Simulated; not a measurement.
# Rb2I2O6, PBE: a self-consistent calculation at fixed positions

Program: an electronic-structure code (development build), plane waves with its own PAW datasets. The cell is a slab in vacuum. It was generated, and needn't be a real material.

## Input

Lengths are in Å, energies in eV and positions fractional. Keys for the starting density, mixing and convergence are left out.

```yaml
crystal:
  lattice:
    - [4.380085, 0.0, 0.0]
    - [-0.06237, -4.492579, 0.0]
    - [0.0, 0.0, 24.4871457]
  atoms:
    - { symbol: Rb, position: [0.974056, 0.982447, 0.35256611] }
    - { symbol: Rb, position: [0.063245, 0.961932, 0.54544527] }
    - { symbol: I, position: [0.612909, 0.541469, 0.46890497] }
    - { symbol: I, position: [0.601795, 0.506009, 0.63116842] }
    - { symbol: O, position: [0.517533, 0.989433, 0.45538685] }
    - { symbol: O, position: [0.624206, 0.05943, 0.6528791] }
    - { symbol: O, position: [0.019303, 0.464977, 0.46059205] }
    - { symbol: O, position: [0.129752, 0.449658, 0.64804939] }
    - { symbol: O, position: [0.493172, 0.489496, 0.3471209] }
    - { symbol: O, position: [0.656302, 0.467423, 0.55143444] }
kpoints:
  mp_grid: { grid: [4, 4, 1], shift: [0.5, 0.0, 0.0] }
magnetization:
  spin_polarized: false
scf:
  occupations: { method: fermi_dirac }
  lower_state_search: "off"
hamiltonian:
  pseudopotentials: { kind: paw }
  xc: pbe
efield:
  axis: 3
  dipole_correction: true
basis:
  ecutwfc: 420
```

## Result

- Free energy: -24952.6054 eV per cell, -2495.2605 eV per atom (its zero depends on the PAW datasets)
- Energy extrapolated to zero smearing: -24952.5063 eV per cell
- Valence electrons: 88
- k-points at the start of the run: 8
- Spin: not polarised

Electrons near each atom are the smooth valence density's integral over a sphere (radii in Å: Rb 1.40, I 1.40, O 0.95). The spheres may overlap, only waves up to 11 Å⁻¹ are summed, and the values aren't ionic charges.

| Atom | Electrons |
|---|---|
| Rb 1 | 7.44 |
| Rb 2 | 7.49 |
| I 3 | 15.31 |
| I 4 | 15.01 |
| O 5 | 5.50 |
| O 6 | 5.45 |
| O 7 | 5.67 |
| O 8 | 5.46 |
| O 9 | 5.29 |
| O 10 | 5.70 |

Long-wave Fourier components of the smooth valence density, as its integral over the cell times exp(-iG·r), in electrons:

| h k l | d, Å | Re | Im |
|---|---|---|---|
| 0 0 1 | 24.487 | -69.3 | 8.06 |
| 0 0 2 | 12.244 | 27.6 | -9.60 |
| 0 0 3 | 8.162 | 6.91 | 2.50 |
| 0 0 4 | 6.122 | -13.5 | 9.56 |
| 0 0 5 | 4.897 | -3.53 | -19.7 |
| 0 1 0 | 4.493 | -23.6 | -0.01 |
| 0 1 1 | 4.419 | 22.6 | -8.47 |
| 0 1 -1 | 4.419 | 16.2 | 6.14 |
| 1 0 0 | 4.380 | -16.6 | 18.2 |
| 1 0 1 | 4.311 | 9.17 | -20.2 |
| 1 0 -1 | 4.311 | 17.1 | -10.1 |
| 0 1 2 | 4.218 | -13.4 | 12.4 |
| 0 1 -2 | 4.218 | -5.58 | -5.23 |
| 1 0 2 | 4.124 | -0.33 | 13.2 |

This state isn't known to be the ground state.
